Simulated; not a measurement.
# Sr2Fe2O4, r2SCAN +U: a self-consistent calculation at fixed positions

Program: an electronic-structure code (development build), plane waves with its own PAW datasets. The cell matches entry 4124111 of the Crystallography Open Database, at 0.976 times its volume per atom.

## Input

Lengths are in Å, energies in eV and positions fractional. Keys for the starting density, mixing and convergence are left out.

```yaml
crystal:
  lattice:
    - [3.95845909, 3.95845909, 0.0]
    - [0.0, 3.95845909, 3.44641743]
    - [3.95845909, 0.0, 3.44641743]
  atoms:
    - { symbol: Sr, position: [0.25, 0.25, 0.25] }
    - { symbol: Sr, position: [0.75, 0.75, 0.75] }
    - { symbol: Fe, position: [0.0, 0.0, 0.0], spin: 4.0 }
    - { symbol: Fe, position: [0.5, 0.5, 0.5], spin: -4.0 }
    - { symbol: O, position: [0.25, 0.75, 0.25] }
    - { symbol: O, position: [0.75, 0.25, 0.75] }
    - { symbol: O, position: [0.25, 0.25, 0.75] }
    - { symbol: O, position: [0.75, 0.75, 0.25] }
kpoints:
  mp_grid: { grid: [4, 4, 4], shift: [0.0, 0.5, 0.5] }
magnetization:
  spin_polarized: true
scf:
  occupations: { method: fermi_dirac }
hamiltonian:
  pseudopotentials: { kind: paw }
  xc: r2scan
  hubbard:
    projectors: all-electron-ortho-atomic
    sites: [{ species: Fe, l: d, u: 6.44, j: 0.72 }]
total_charge: -1
basis:
  ecutwfc: 500
```

## Result

- Free energy: -18347.8628 eV per cell, -2293.4828 eV per atom (its zero depends on the PAW datasets)
- Energy extrapolated to zero smearing: -18347.8515 eV per cell
- Valence electrons: 77
- k-points at the start of the run: 32 (the crystal's symmetry wasn't imposed)
- Spin: collinear
- Total spin moment of the cell: about 1.1 μB

Electrons near each atom are the smooth valence density's integral over a sphere (radii in Å: Sr 1.40, Fe 1.40, O 0.95). The spheres may overlap, only waves up to 11 Å⁻¹ are summed, and the values aren't ionic charges. The spin moments are the program's own, from other spheres that don't overlap.

| Atom | Electrons | Spin moment, μB |
|---|---|---|
| Sr 1 | 8.18 | 0.00 |
| Sr 2 | 8.18 | 0.00 |
| Fe 3 | 15.90 | 3.34 |
| Fe 4 | 16.14 | -2.58 |
| O 5 | 5.79 | 0.06 |
| O 6 | 5.79 | 0.06 |
| O 7 | 5.79 | 0.06 |
| O 8 | 5.79 | 0.06 |

Long-wave Fourier components of the smooth valence density, as its integral over the cell times exp(-iG·r), in electrons:

| h k l | d, Å | Re | Im |
|---|---|---|---|
| 1 0 0 | 4.346 | -0.18 | 0.00 |
| 1 1 1 | 4.346 | -0.19 | 0.00 |
| 0 0 1 | 4.346 | -0.19 | 0.00 |
| 0 1 0 | 4.346 | -0.18 | 0.00 |
| 1 0 1 | 3.958 | 13.6 | 0.00 |
| 1 1 0 | 3.958 | 13.6 | 0.00 |
| 0 1 1 | 3.446 | 33.4 | 0.00 |
| 0 1 -1 | 2.799 | 13.1 | 0.00 |
| 2 1 1 | 2.799 | 13.1 | 0.00 |
| 1 0 -1 | 2.599 | 28.5 | 0.00 |
| 1 1 2 | 2.599 | 28.6 | 0.00 |
| 1 2 1 | 2.599 | 28.5 | 0.00 |
| 1 -1 0 | 2.599 | 28.5 | 0.00 |
| 1 0 2 | 2.353 | -0.14 | 0.00 |

A later search on this cell and these settings reached a state 6.7 meV per atom lower, so the state above isn't the ground state.
